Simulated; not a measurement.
# Pd4Ge2Lu2, PBE: a self-consistent calculation at fixed positions

Program: an electronic-structure code (development build), plane waves with its own PAW datasets. The cell is disordered. It was generated, and needn't be a real material.

## Input

Lengths are in Å, energies in eV and positions fractional. Keys for the starting density, mixing and convergence are left out.

```yaml
crystal:
  lattice:
    - [5.415114, -0.232935, -0.786161]
    - [-0.072333, 5.113192, -0.173541]
    - [-0.191095, -0.625764, 5.041853]
  atoms:
    - { symbol: Pd, position: [0.825473, 0.715564, 0.699567] }
    - { symbol: Pd, position: [0.254198, 0.410546, 0.999549] }
    - { symbol: Pd, position: [0.815958, 0.202676, 0.864425] }
    - { symbol: Pd, position: [0.362018, 0.71839, 0.654139] }
    - { symbol: Ge, position: [0.138624, 0.865963, 0.09488] }
    - { symbol: Ge, position: [0.512174, 0.25785, 0.480518] }
    - { symbol: Lu, position: [0.019323, 0.288264, 0.415933] }
    - { symbol: Lu, position: [0.639285, 0.811115, 0.179605] }
kpoints:
  mp_grid: { grid: [4, 4, 4], shift: [0.5, 0.5, 0.5] }
magnetization:
  spin_polarized: false
scf:
  occupations: { method: fermi_dirac }
  lower_state_search: "off"
hamiltonian:
  pseudopotentials: { kind: paw }
  xc: pbe
basis:
  ecutwfc: 420
```

## Result

- Free energy: -65949.0610 eV per cell, -8243.6326 eV per atom (its zero depends on the PAW datasets)
- Energy extrapolated to zero smearing: -65949.0085 eV per cell
- Valence electrons: 150
- k-points at the start of the run: 32
- Spin: not polarised

Electrons near each atom are the smooth valence density's integral over a sphere (radii in Å: Pd 1.40, Ge 1.40, Lu 1.40). The spheres may overlap, only waves up to 11 Å⁻¹ are summed, and the values aren't ionic charges.

| Atom | Electrons |
|---|---|
| Pd 1 | 17.61 |
| Pd 2 | 17.47 |
| Pd 3 | 17.58 |
| Pd 4 | 17.44 |
| Ge 5 | 13.29 |
| Ge 6 | 13.19 |
| Lu 7 | 23.21 |
| Lu 8 | 23.10 |

Long-wave Fourier components of the smooth valence density, as its integral over the cell times exp(-iG·r), in electrons:

| h k l | d, Å | Re | Im |
|---|---|---|---|
| 1 0 0 | 5.375 | 6.24 | 6.31 |
| 0 1 0 | 5.037 | -4.41 | 3.13 |
| 0 0 1 | 4.935 | 0.61 | 0.33 |
| 1 0 -1 | 4.025 | 5.83 | -4.44 |
| 0 1 -1 | 3.865 | 11.1 | 24.4 |
| 1 -1 0 | 3.834 | 4.29 | 37.1 |
| 1 1 0 | 3.535 | -7.46 | -6.34 |
| 1 0 1 | 3.341 | -3.38 | -0.92 |
| 1 1 -1 | 3.268 | 14.1 | -5.55 |
| 0 1 1 | 3.262 | 3.39 | 3.88 |
| 1 -1 -1 | 3.034 | -3.20 | 14.9 |
| 1 -1 1 | 3.022 | 15.9 | -4.26 |
| 2 0 0 | 2.688 | -5.50 | -2.51 |
| 1 1 1 | 2.595 | -4.12 | 28.3 |

This state isn't known to be the ground state.
